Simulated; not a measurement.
# PdMn3N, PBE: a self-consistent calculation at fixed positions

Program: an electronic-structure code (development build), plane waves with its own PAW datasets. The cell matches entry 1009045 of the Crystallography Open Database, at 1.014 times its volume per atom.

## Input

Lengths are in Å, energies in eV and positions fractional. Keys for the starting density, mixing and convergence are left out.

```yaml
crystal:
  lattice:
    - [3.997251, 0.0, 0.0]
    - [0.0, 3.997251, 0.0]
    - [0.0, 0.0, 3.997251]
  atoms:
    - { symbol: Pd, position: [0.0, 0.0, 0.0] }
    - { symbol: Mn, position: [0.0, 0.5, 0.5] }
    - { symbol: Mn, position: [0.5, 0.0, 0.5] }
    - { symbol: Mn, position: [0.5, 0.5, 0.0] }
    - { symbol: "N", position: [0.5, 0.5, 0.5] }
kpoints:
  mp_grid: { grid: [5, 5, 5], shift: [0.5, 0.5, 0.5] }
magnetization:
  spin_polarized: false
scf:
  occupations: { method: fermi_dirac }
  lower_state_search: "off"
hamiltonian:
  pseudopotentials: { kind: paw }
  xc: pbe
basis:
  ecutwfc: 420
```

## Result

- Free energy: -19052.7870 eV per cell, -3810.5574 eV per atom (its zero depends on the PAW datasets)
- Energy extrapolated to zero smearing: -19052.6306 eV per cell
- Valence electrons: 68
- k-points at the start of the run: 10
- Spin: not polarised

Electrons near each atom are the smooth valence density's integral over a sphere (radii in Å: Pd 1.40, Mn 1.40, N 1.02). The spheres may overlap, only waves up to 11 Å⁻¹ are summed, and the values aren't ionic charges.

| Atom | Electrons |
|---|---|
| Pd 1 | 17.25 |
| Mn 2 | 14.68 |
| Mn 3 | 14.68 |
| Mn 4 | 14.68 |
| N 5 | 5.03 |

Long-wave Fourier components of the smooth valence density, as its integral over the cell times exp(-iG·r), in electrons:

| h k l | d, Å | Re | Im |
|---|---|---|---|
| 0 0 1 | 3.997 | -1.96 | 0.00 |
| 0 1 0 | 3.997 | -1.96 | 0.00 |
| 1 0 0 | 3.997 | -1.96 | 0.00 |
| 0 1 1 | 2.826 | 4.19 | 0.00 |
| 0 1 -1 | 2.826 | 4.19 | 0.00 |
| 1 0 1 | 2.826 | 4.19 | 0.00 |
| 1 0 -1 | 2.826 | 4.19 | 0.00 |
| 1 1 0 | 2.826 | 4.19 | 0.00 |
| 1 -1 0 | 2.826 | 4.19 | 0.00 |
| 1 1 1 | 2.308 | 32.0 | 0.00 |
| 1 1 -1 | 2.308 | 32.0 | 0.00 |
| 1 -1 1 | 2.308 | 32.0 | 0.00 |
| 1 -1 -1 | 2.308 | 32.0 | 0.00 |
| 0 0 2 | 1.999 | 31.8 | 0.00 |

This state isn't known to be the ground state.
